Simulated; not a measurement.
# CuV3O7, PBE +U: a self-consistent calculation at fixed positions

Program: an electronic-structure code (development build), plane waves with its own PAW datasets. The cell is a known structure type with other elements put in, at an estimated volume. It was generated, and needn't be a real material.

## Input

Lengths are in Å, energies in eV and positions fractional. Keys for the starting density, mixing and convergence are left out.

```yaml
crystal:
  lattice:
    - [0.0, 2.69642338, 0.0]
    - [4.89749664, -1.34821169, 2.95029828]
    - [4.89749664, 1.34821169, -2.95029828]
  atoms:
    - { symbol: Cu, position: [0.665, 0.665, 0.335], spin: 1.0 }
    - { symbol: V, position: [0.705, 0.205, 0.795], spin: -2.0 }
    - { symbol: V, position: [0.896, 0.1288, 0.3368], spin: -2.0 }
    - { symbol: V, position: [0.896, 0.6632, 0.8712], spin: -2.0 }
    - { symbol: O, position: [0.987, 0.987, 0.013] }
    - { symbol: O, position: [0.607, 0.9083, 0.6943] }
    - { symbol: O, position: [0.607, 0.3057, 0.0917] }
    - { symbol: O, position: [0.223, 0.874, 0.428] }
    - { symbol: O, position: [0.223, 0.572, 0.126] }
    - { symbol: O, position: [0.386, 0.271, 0.499] }
    - { symbol: O, position: [0.386, 0.501, 0.729] }
kpoints:
  mp_grid: { grid: [7, 4, 4], shift: [0.0, 0.5, 0.5] }
magnetization:
  spin_polarized: true
scf:
  occupations: { method: fermi_dirac }
hamiltonian:
  pseudopotentials: { kind: paw }
  xc: pbe
  hubbard:
    projectors: all-electron-ortho-atomic
    sites:
      - { species: Cu, l: d, u: 4.77, j: 0.88 }
      - { species: V, l: d, u: 5.28, j: 0.95 }
basis:
  ecutwfc: 420
```

## Result

- Free energy: -19318.3008 eV per cell, -1756.2092 eV per atom (its zero depends on the PAW datasets)
- Energy extrapolated to zero smearing: -19318.2631 eV per cell
- Valence electrons: 100
- k-points at the start of the run: 56 (the crystal's symmetry wasn't imposed)
- Spin: collinear
- Total spin moment of the cell: about -2.0 μB

Electrons near each atom are the smooth valence density's integral over a sphere (radii in Å: Cu 1.40, V 1.40, O 0.95). The spheres may overlap, only waves up to 11 Å⁻¹ are summed, and the values aren't ionic charges. The spin moments are the program's own, from other spheres that don't overlap.

| Atom | Electrons | Spin moment, μB |
|---|---|---|
| Cu 1 | 19.75 | 0.42 |
| V 2 | 13.57 | -0.85 |
| V 3 | 14.34 | -0.75 |
| V 4 | 14.34 | -0.76 |
| O 5 | 5.88 | 0.07 |
| O 6 | 5.99 | 0.09 |
| O 7 | 5.99 | 0.10 |
| O 8 | 5.90 | 0.16 |
| O 9 | 5.90 | 0.12 |
| O 10 | 5.86 | 0.04 |
| O 11 | 5.86 | 0.05 |

Long-wave Fourier components of the smooth valence density, as its integral over the cell times exp(-iG·r), in electrons:

| h k l | d, Å | Re | Im |
|---|---|---|---|
| 0 0 1 | 5.054 | -2.96 | -5.02 |
| 0 1 0 | 5.054 | -2.96 | 5.01 |
| 0 1 1 | 4.897 | 1.53 | 0.01 |
| 0 1 -1 | 2.950 | -10.3 | -3.39 |
| 0 1 2 | 2.857 | -5.20 | -1.35 |
| 0 2 1 | 2.857 | -5.19 | 1.30 |
| 1 0 1 | 2.600 | 10.6 | 0.00 |
| 1 -1 0 | 2.600 | 10.6 | 0.00 |
| 0 0 2 | 2.527 | -11.1 | 20.6 |
| 0 2 0 | 2.527 | -11.1 | -20.6 |
| 1 0 0 | 2.453 | -4.28 | 18.9 |
| 1 -1 1 | 2.453 | -4.28 | -18.9 |
| 0 2 2 | 2.449 | 25.3 | -0.01 |
| 1 0 2 | 2.193 | -11.0 | -7.56 |

This state isn't known to be the ground state.
